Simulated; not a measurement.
# Sc2Cl8Gd2, a composed functional: a self-consistent calculation at fixed positions

Program: an electronic-structure code (development build), plane waves with its own PAW datasets. The cell is a known structure type with other elements put in, at an estimated volume. It was generated, and needn't be a real material.

## Input

Lengths are in Å, energies in eV and positions fractional. Keys for the starting density, mixing and convergence are left out.

```yaml
crystal:
  lattice:
    - [0.0, 6.59181338, 0.0]
    - [6.59181338, 0.0, 0.0]
    - [3.29590619, 3.29590619, -6.71267522]
  atoms:
    - { symbol: Sc, position: [0.375, 0.125, 0.75] }
    - { symbol: Sc, position: [0.625, 0.875, 0.25] }
    - { symbol: Cl, position: [0.8758, 0.6733, 0.0894] }
    - { symbol: Cl, position: [0.1733, 0.0348, 0.5894] }
    - { symbol: Cl, position: [0.5348, 0.2373, 0.0894] }
    - { symbol: Cl, position: [0.7373, 0.3758, 0.5894] }
    - { symbol: Cl, position: [0.1242, 0.3267, 0.9106] }
    - { symbol: Cl, position: [0.8267, 0.9652, 0.4106] }
    - { symbol: Cl, position: [0.4652, 0.7627, 0.9106] }
    - { symbol: Cl, position: [0.2627, 0.6242, 0.4106] }
    - { symbol: Gd, position: [0.875, 0.625, 0.75] }
    - { symbol: Gd, position: [0.125, 0.375, 0.25] }
kpoints:
  mp_grid: { grid: [3, 3, 3], shift: [0.0, 0.0, 0.5] }
magnetization:
  spin_polarized: false
scf:
  occupations: { method: fermi_dirac, width: 0.0285 }
  lower_state_search: "off"
hamiltonian:
  pseudopotentials: { kind: paw }
  xc:
    exchange: { pbe: { weight: 1.0, kappa: 1.263, mu: 0.1968 } }
    correlation: pbe
basis:
  ecutwfc: 420
```

## Result

- Free energy: -31510.1832 eV per cell, -2625.8486 eV per atom (its zero depends on the PAW datasets)
- Energy extrapolated to zero smearing: -31510.0746 eV per cell
- Valence electrons: 114
- k-points at the start of the run: 6
- Spin: not polarised

Electrons near each atom are the smooth valence density's integral over a sphere (radii in Å: Sc 1.40, Cl 1.28, Gd 1.40). The spheres may overlap, only waves up to 11 Å⁻¹ are summed, and the values aren't ionic charges.

| Atom | Electrons |
|---|---|
| Sc 1 | 9.71 |
| Sc 2 | 9.71 |
| Cl 3 | 6.31 |
| Cl 4 | 6.31 |
| Cl 5 | 6.31 |
| Cl 6 | 6.31 |
| Cl 7 | 6.31 |
| Cl 8 | 6.31 |
| Cl 9 | 6.31 |
| Cl 10 | 6.31 |
| Gd 11 | 15.91 |
| Gd 12 | 15.91 |

Long-wave Fourier components of the smooth valence density, as its integral over the cell times exp(-iG·r), in electrons:

| h k l | d, Å | Re | Im |
|---|---|---|---|
| 0 1 0 | 5.917 | -9.94 | 0.00 |
| 0 1 1 | 5.917 | -9.94 | 0.00 |
| 1 0 0 | 5.917 | 9.94 | 0.00 |
| 1 0 1 | 5.917 | -9.94 | 0.00 |
| 1 -1 1 | 3.829 | 38.3 | 0.00 |
| 1 -1 -1 | 3.829 | -38.3 | 0.00 |
| 1 1 0 | 3.829 | -38.3 | 0.00 |
| 1 1 2 | 3.829 | 38.3 | 0.00 |
| 0 1 2 | 3.703 | -1.78 | 0.00 |
| 0 1 -1 | 3.703 | -1.78 | 0.00 |
| 1 0 2 | 3.703 | 1.78 | 0.00 |
| 1 0 -1 | 3.703 | -1.78 | 0.00 |
| 0 0 2 | 3.356 | -23.1 | 0.00 |
| 0 2 1 | 3.296 | 13.3 | 0.00 |

A later search on this cell and these settings reached a state 9.5 meV per atom lower, so the state above isn't the ground state.
